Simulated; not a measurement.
# PtCdC6N6, a composed functional: a self-consistent calculation at fixed positions

Program: an electronic-structure code (development build), plane waves with its own PAW datasets. The cell is strained, with displaced atoms. It was generated, and needn't be a real material.

## Input

Lengths are in Å, energies in eV and positions fractional. Keys for the starting density, mixing and convergence are left out.

```yaml
crystal:
  lattice:
    - [-0.0269808, 5.47358888, 5.53951154]
    - [5.59010763, 0.01125761, 5.50127313]
    - [5.57155967, 5.41680251, 0.02980558]
  atoms:
    - { symbol: Pt, position: [0.9803822, 0.00442121, 0.00067699] }
    - { symbol: Cd, position: [0.49370307, 0.50412831, 0.50256598] }
    - { symbol: C, position: [0.82606421, 0.17556823, 0.19359328] }
    - { symbol: C, position: [0.18069663, 0.82203208, 0.18860005] }
    - { symbol: C, position: [0.2026992, 0.81455115, 0.80270587] }
    - { symbol: C, position: [0.8156592, 0.1984977, 0.81159112] }
    - { symbol: C, position: [0.17441745, 0.17535572, 0.81704363] }
    - { symbol: C, position: [0.81216514, 0.82852122, 0.17685685] }
    - { symbol: "N", position: [0.72522408, 0.28012259, 0.28729116] }
    - { symbol: "N", position: [0.28978776, 0.72371303, 0.28084078] }
    - { symbol: "N", position: [0.28674191, 0.72455989, 0.71543453] }
    - { symbol: "N", position: [0.72461633, 0.29199559, 0.69929492] }
    - { symbol: "N", position: [0.28204483, 0.2823685, 0.71960613] }
    - { symbol: "N", position: [0.71107429, 0.70488465, 0.28725228] }
kpoints:
  mp_grid: { grid: [3, 3, 3], shift: [0.0, 0.0, 0.0] }
magnetization:
  spin_polarized: false
scf:
  occupations: { method: fermi_dirac }
  lower_state_search: "off"
hamiltonian:
  pseudopotentials: { kind: paw }
  xc: { exchange: r2scan, correlation: pbesol }
basis:
  ecutwfc: 500
```

## Result

- Free energy: -24649.7621 eV per cell, -1760.6973 eV per atom (its zero depends on the PAW datasets)
- Energy extrapolated to zero smearing: -24649.7621 eV per cell
- Valence electrons: 92
- k-points at the start of the run: 14
- Spin: not polarised

Electrons near each atom are the smooth valence density's integral over a sphere (radii in Å: Pt 1.40, Cd 1.40, C 1.06, N 1.02). The spheres may overlap, only waves up to 11 Å⁻¹ are summed, and the values aren't ionic charges.

| Atom | Electrons |
|---|---|
| Pt 1 | 17.78 |
| Cd 2 | 18.52 |
| C 3 | 4.85 |
| C 4 | 4.87 |
| C 5 | 5.31 |
| C 6 | 4.96 |
| C 7 | 4.59 |
| C 8 | 4.50 |
| N 9 | 5.44 |
| N 10 | 5.49 |
| N 11 | 5.79 |
| N 12 | 5.47 |
| N 13 | 5.26 |
| N 14 | 5.14 |

Long-wave Fourier components of the smooth valence density, as its integral over the cell times exp(-iG·r), in electrons:

| h k l | d, Å | Re | Im |
|---|---|---|---|
| 1 0 0 | 6.412 | 0.36 | 1.27 |
| 1 1 1 | 6.371 | -0.13 | 1.50 |
| 0 1 0 | 6.352 | 0.73 | -0.03 |
| 0 0 1 | 6.324 | -0.69 | 0.22 |
| 0 1 1 | 5.594 | 50.8 | -1.30 |
| 1 1 0 | 5.505 | 51.4 | -1.02 |
| 1 0 1 | 5.439 | 50.7 | 1.47 |
| 1 0 -1 | 3.927 | 19.6 | 1.96 |
| 1 2 1 | 3.921 | 20.5 | -0.97 |
| 1 -1 0 | 3.916 | 19.4 | 3.44 |
| 2 1 1 | 3.893 | 20.3 | 1.75 |
| 1 1 2 | 3.884 | 19.6 | 2.01 |
| 0 1 -1 | 3.845 | 20.3 | 0.30 |
| 1 -1 -1 | 3.373 | -1.72 | 1.50 |

This state isn't known to be the ground state.
